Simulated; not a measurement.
# Se2Na2Cu2, r2SCAN: a self-consistent calculation at fixed positions

Program: an electronic-structure code (development build), plane waves with its own PAW datasets. The cell matches entry 7221370 of the Crystallography Open Database, at 1.031 times its volume per atom.

## Input

Lengths are in Å, energies in eV and positions fractional. Keys for the starting density, mixing and convergence are left out.

```yaml
crystal:
  lattice:
    - [4.141531, 0.0, 0.0]
    - [0.0, 4.141531, 0.0]
    - [0.0, 0.0, 6.889083]
  atoms:
    - { symbol: Se, position: [0.25, 0.25, 0.723] }
    - { symbol: Se, position: [0.75, 0.75, 0.277] }
    - { symbol: Na, position: [0.25, 0.25, 0.151] }
    - { symbol: Na, position: [0.75, 0.75, 0.849] }
    - { symbol: Cu, position: [0.75, 0.25, 0.5] }
    - { symbol: Cu, position: [0.25, 0.75, 0.5] }
kpoints:
  mp_grid: { grid: [4, 4, 3], shift: [0.5, 0.5, 0.5] }
magnetization:
  spin_polarized: false
scf:
  occupations: { method: fermi_dirac }
  lower_state_search: "off"
hamiltonian:
  pseudopotentials: { kind: paw }
  xc: r2scan
basis:
  ecutwfc: 500
```

## Result

- Free energy: -27200.2405 eV per cell, -4533.3734 eV per atom (its zero depends on the PAW datasets)
- Energy extrapolated to zero smearing: -27200.2405 eV per cell
- Valence electrons: 88
- k-points at the start of the run: 6
- Spin: not polarised

Electrons near each atom are the smooth valence density's integral over a sphere (radii in Å: Se 1.40, Na 1.40, Cu 1.40). The spheres may overlap, only waves up to 11 Å⁻¹ are summed, and the values aren't ionic charges.

| Atom | Electrons |
|---|---|
| Se 1 | 15.19 |
| Se 2 | 15.19 |
| Na 3 | 8.31 |
| Na 4 | 8.31 |
| Cu 5 | 18.44 |
| Cu 6 | 18.44 |

Long-wave Fourier components of the smooth valence density, as its integral over the cell times exp(-iG·r), in electrons:

| h k l | d, Å | Re | Im |
|---|---|---|---|
| 0 0 1 | 6.889 | -31.3 | 0.00 |
| 0 1 1 | 3.550 | 12.3 | 0.00 |
| 0 1 -1 | 3.550 | -12.3 | 0.00 |
| 1 0 1 | 3.550 | 12.3 | 0.00 |
| 1 0 -1 | 3.550 | -12.3 | 0.00 |
| 0 0 2 | 3.445 | 3.86 | 0.00 |
| 1 1 0 | 2.929 | -5.74 | 0.00 |
| 1 -1 0 | 2.929 | 5.74 | 0.00 |
| 1 1 1 | 2.695 | -31.8 | 0.00 |
| 1 1 -1 | 2.695 | -31.8 | 0.00 |
| 1 -1 1 | 2.695 | 31.8 | 0.00 |
| 1 -1 -1 | 2.695 | 31.8 | 0.00 |
| 0 1 2 | 2.648 | -18.5 | 0.00 |
| 0 1 -2 | 2.648 | 18.5 | 0.00 |

This state isn't known to be the ground state.
